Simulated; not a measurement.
# P4K4Pd2, PBE: a self-consistent calculation at fixed positions

Program: an electronic-structure code (development build), plane waves with its own PAW datasets. The cell is strained, with displaced atoms. It was generated, and needn't be a real material.

## Input

Lengths are in Å, energies in eV and positions fractional. Keys for the starting density, mixing and convergence are left out.

```yaml
crystal:
  lattice:
    - [6.274547, 0.074881, -0.132609]
    - [3.055394, -6.97776, -0.075604]
    - [0.123114, -0.007896, -5.745591]
  atoms:
    - { symbol: P, position: [0.287632, 0.776095, 0.73995] }
    - { symbol: P, position: [0.701411, 0.228286, 0.249125] }
    - { symbol: P, position: [0.049294, 0.227241, 0.248954] }
    - { symbol: P, position: [0.928289, 0.777225, 0.738679] }
    - { symbol: K, position: [0.437456, 0.144345, 0.758279] }
    - { symbol: K, position: [0.575107, 0.845062, 0.242509] }
    - { symbol: Pd, position: [0.01325, 0.008959, 0.996154] }
    - { symbol: Pd, position: [0.006646, 0.997525, 0.496972] }
    - { symbol: K, position: [0.720579, 0.563768, 0.763637] }
    - { symbol: K, position: [0.284819, 0.437709, 0.264293] }
kpoints:
  mp_grid: { grid: [3, 3, 3], shift: [0.5, 0.0, 0.5] }
magnetization:
  spin_polarized: false
scf:
  occupations: { method: gaussian, width: 0.0118 }
  lower_state_search: "off"
hamiltonian:
  pseudopotentials: { kind: paw }
  xc: pbe
basis:
  ecutwfc: 420
```

## Result

- Free energy: -23121.2119 eV per cell, -2312.1212 eV per atom (its zero depends on the PAW datasets)
- Energy extrapolated to zero smearing: -23121.2119 eV per cell
- Valence electrons: 92
- k-points at the start of the run: 14
- Spin: not polarised

Electrons near each atom are the smooth valence density's integral over a sphere (radii in Å: P 1.39, K 1.40, Pd 1.40). The spheres may overlap, only waves up to 11 Å⁻¹ are summed, and the values aren't ionic charges.

| Atom | Electrons |
|---|---|
| P 1 | 4.73 |
| P 2 | 4.74 |
| P 3 | 4.90 |
| P 4 | 4.74 |
| K 5 | 7.85 |
| K 6 | 7.85 |
| Pd 7 | 17.49 |
| Pd 8 | 17.56 |
| K 9 | 8.08 |
| K 10 | 8.07 |

Long-wave Fourier components of the smooth valence density, as its integral over the cell times exp(-iG·r), in electrons:

| h k l | d, Å | Re | Im |
|---|---|---|---|
| 0 1 0 | 7.014 | 30.5 | -0.32 |
| 1 0 0 | 5.775 | 20.6 | -0.97 |
| 0 0 1 | 5.742 | 0.23 | 0.08 |
| 1 1 0 | 5.673 | 21.2 | -2.42 |
| 0 1 1 | 4.450 | -6.80 | -0.46 |
| 0 1 -1 | 4.435 | 7.44 | -1.71 |
| 1 0 1 | 4.151 | -4.38 | 0.74 |
| 1 1 1 | 4.119 | 2.26 | -3.29 |
| 1 0 -1 | 3.997 | 3.02 | 0.48 |
| 1 1 -1 | 3.957 | -3.89 | -2.31 |
| 1 -1 0 | 3.791 | 28.8 | -1.10 |
| 1 2 0 | 3.706 | 29.2 | -3.21 |
| 0 2 0 | 3.507 | 21.3 | -1.12 |
| 1 -1 1 | 3.198 | 21.9 | -0.82 |

This state isn't known to be the ground state.
